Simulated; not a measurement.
# K2MnO6Se2, a composed functional: a self-consistent calculation at fixed positions

Program: an electronic-structure code (development build), plane waves with its own PAW datasets. The cell is a crystal's, with a point defect. It was generated, and needn't be a real material.

## Input

Lengths are in Å, energies in eV and positions fractional. Keys for the starting density, mixing and convergence are left out.

```yaml
crystal:
  lattice:
    - [2.811565, 4.913961, 0.013722]
    - [-2.84019, 4.930488, 0.027986]
    - [-0.006265, -3.254798, 6.204223]
  atoms:
    - { symbol: K, position: [0.196373, 0.250234, 0.580243] }
    - { symbol: K, position: [0.801855, 0.787934, 0.386292] }
    - { symbol: Mn, position: [0.99743, 0.983633, 0.997664] }
    - { symbol: O, position: [0.661053, 0.578743, 0.868584] }
    - { symbol: Se, position: [0.382655, 0.380497, 0.130533] }
    - { symbol: O, position: [0.755251, 0.274589, 0.762744] }
    - { symbol: Se, position: [0.72458, 0.767282, 0.783574] }
    - { symbol: O, position: [0.265956, 0.744524, 0.766191] }
    - { symbol: O, position: [0.299277, 0.751788, 0.274618] }
    - { symbol: O, position: [0.704395, 0.25842, 0.218731] }
    - { symbol: O, position: [0.254779, 0.239421, 0.23506] }
kpoints:
  mp_grid: { grid: [4, 4, 3], shift: [0.5, 0.5, 0.0] }
magnetization:
  spin_polarized: false
scf:
  occupations: { method: fermi_dirac }
  lower_state_search: "off"
hamiltonian:
  pseudopotentials: { kind: paw }
  xc: { exchange: pbe, correlation: lda }
total_charge: 1
basis:
  ecutwfc: 420
```

## Result

- Free energy: -21505.1345 eV per cell, -1955.0122 eV per atom (its zero depends on the PAW datasets)
- Energy extrapolated to zero smearing: -21505.0191 eV per cell
- Valence electrons: 100
- k-points at the start of the run: 24
- Spin: not polarised

Electrons near each atom are the smooth valence density's integral over a sphere (radii in Å: K 1.40, Mn 1.40, O 0.95, Se 1.40). The spheres may overlap, only waves up to 11 Å⁻¹ are summed, and the values aren't ionic charges.

| Atom | Electrons |
|---|---|
| K 1 | 7.88 |
| K 2 | 7.83 |
| Mn 3 | 14.18 |
| O 4 | 5.77 |
| Se 5 | 16.88 |
| O 6 | 5.52 |
| Se 7 | 15.87 |
| O 8 | 5.36 |
| O 9 | 5.59 |
| O 10 | 5.96 |
| O 11 | 5.66 |

Long-wave Fourier components of the smooth valence density, as its integral over the cell times exp(-iG·r), in electrons:

| h k l | d, Å | Re | Im |
|---|---|---|---|
| 0 0 1 | 6.218 | 19.2 | 0.95 |
| 0 1 0 | 4.762 | 0.54 | 2.60 |
| 1 1 -1 | 4.749 | 3.22 | 13.5 |
| 1 0 0 | 4.729 | -1.24 | 3.39 |
| 1 1 0 | 4.368 | 3.93 | 7.97 |
| 0 1 -1 | 4.332 | 20.4 | -4.64 |
| 1 0 -1 | 4.330 | 20.0 | -3.88 |
| 0 1 1 | 3.397 | -15.3 | 1.24 |
| 1 0 1 | 3.374 | -18.0 | 6.73 |
| 1 1 -2 | 3.371 | -7.53 | 5.74 |
| 0 0 2 | 3.109 | -18.8 | -0.41 |
| 1 1 1 | 2.985 | 30.8 | -0.28 |
| 1 0 -2 | 2.966 | 37.7 | -12.2 |
| 0 1 -2 | 2.959 | 37.2 | -12.2 |

This state isn't known to be the ground state.
